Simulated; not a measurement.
# Au2Br6Cs2, PBE: a self-consistent calculation at fixed positions

Program: an electronic-structure code (development build), plane waves with its own PAW datasets. The cell is a known structure type with other elements put in, at an estimated volume. It was generated, and needn't be a real material.

## Input

Lengths are in Å, energies in eV and positions fractional. Keys for the starting density, mixing and convergence are left out.

```yaml
crystal:
  lattice:
    - [0.0, 7.497974, 0.0]
    - [7.497974, 0.0, 0.0]
    - [3.748987, 3.748987, -5.452142]
  atoms:
    - { symbol: Au, position: [0.5, 0.5, 0.0] }
    - { symbol: Br, position: [0.225, 0.225, 0.55] }
    - { symbol: Br, position: [0.775, 0.775, 0.45] }
    - { symbol: Cs, position: [0.75, 0.25, 0.5] }
    - { symbol: Cs, position: [0.25, 0.75, 0.5] }
    - { symbol: Br, position: [0.273, 0.273, 0.0] }
    - { symbol: Br, position: [0.273, 0.727, 0.0] }
    - { symbol: Br, position: [0.727, 0.727, 0.0] }
    - { symbol: Br, position: [0.727, 0.273, 0.0] }
    - { symbol: Au, position: [0.0, 0.0, 0.0] }
kpoints:
  mp_grid: { grid: [3, 3, 4], shift: [0.5, 0.5, 0.5] }
magnetization:
  spin_polarized: false
scf:
  occupations: { method: fermi_dirac }
  lower_state_search: "off"
hamiltonian:
  pseudopotentials: { kind: paw }
  xc: pbe
basis:
  ecutwfc: 420
```

## Result

- Free energy: -54347.6384 eV per cell, -5434.7638 eV per atom (its zero depends on the PAW datasets)
- Energy extrapolated to zero smearing: -54347.6375 eV per cell
- Valence electrons: 98
- k-points at the start of the run: 12
- Spin: not polarised

Electrons near each atom are the smooth valence density's integral over a sphere (radii in Å: Au 1.40, Br 1.40, Cs 1.40). The spheres may overlap, only waves up to 11 Å⁻¹ are summed, and the values aren't ionic charges.

| Atom | Electrons |
|---|---|
| Au 1 | 18.08 |
| Br 2 | 6.14 |
| Br 3 | 6.14 |
| Cs 4 | 6.69 |
| Cs 5 | 6.69 |
| Br 6 | 6.17 |
| Br 7 | 6.17 |
| Br 8 | 6.17 |
| Br 9 | 6.17 |
| Au 10 | 17.83 |

Long-wave Fourier components of the smooth valence density, as its integral over the cell times exp(-iG·r), in electrons:

| h k l | d, Å | Re | Im |
|---|---|---|---|
| 0 1 0 | 6.178 | -1.43 | 0.00 |
| 1 0 0 | 6.178 | -1.43 | 0.00 |
| 0 1 1 | 6.178 | -1.43 | 0.00 |
| 1 0 1 | 6.178 | -1.43 | 0.00 |
| 0 0 1 | 5.452 | 31.1 | 0.00 |
| 1 1 1 | 5.302 | 30.9 | 0.00 |
| 1 -1 0 | 5.302 | 30.9 | 0.00 |
| 1 1 0 | 3.801 | 28.9 | 0.00 |
| 1 -1 1 | 3.801 | 28.9 | 0.00 |
| 1 -1 -1 | 3.801 | 28.9 | 0.00 |
| 1 1 2 | 3.801 | 28.9 | 0.00 |
| 0 2 1 | 3.749 | 28.6 | 0.00 |
| 2 0 1 | 3.749 | 28.6 | 0.00 |
| 0 1 2 | 3.271 | -4.85 | 0.00 |

This state isn't known to be the ground state.
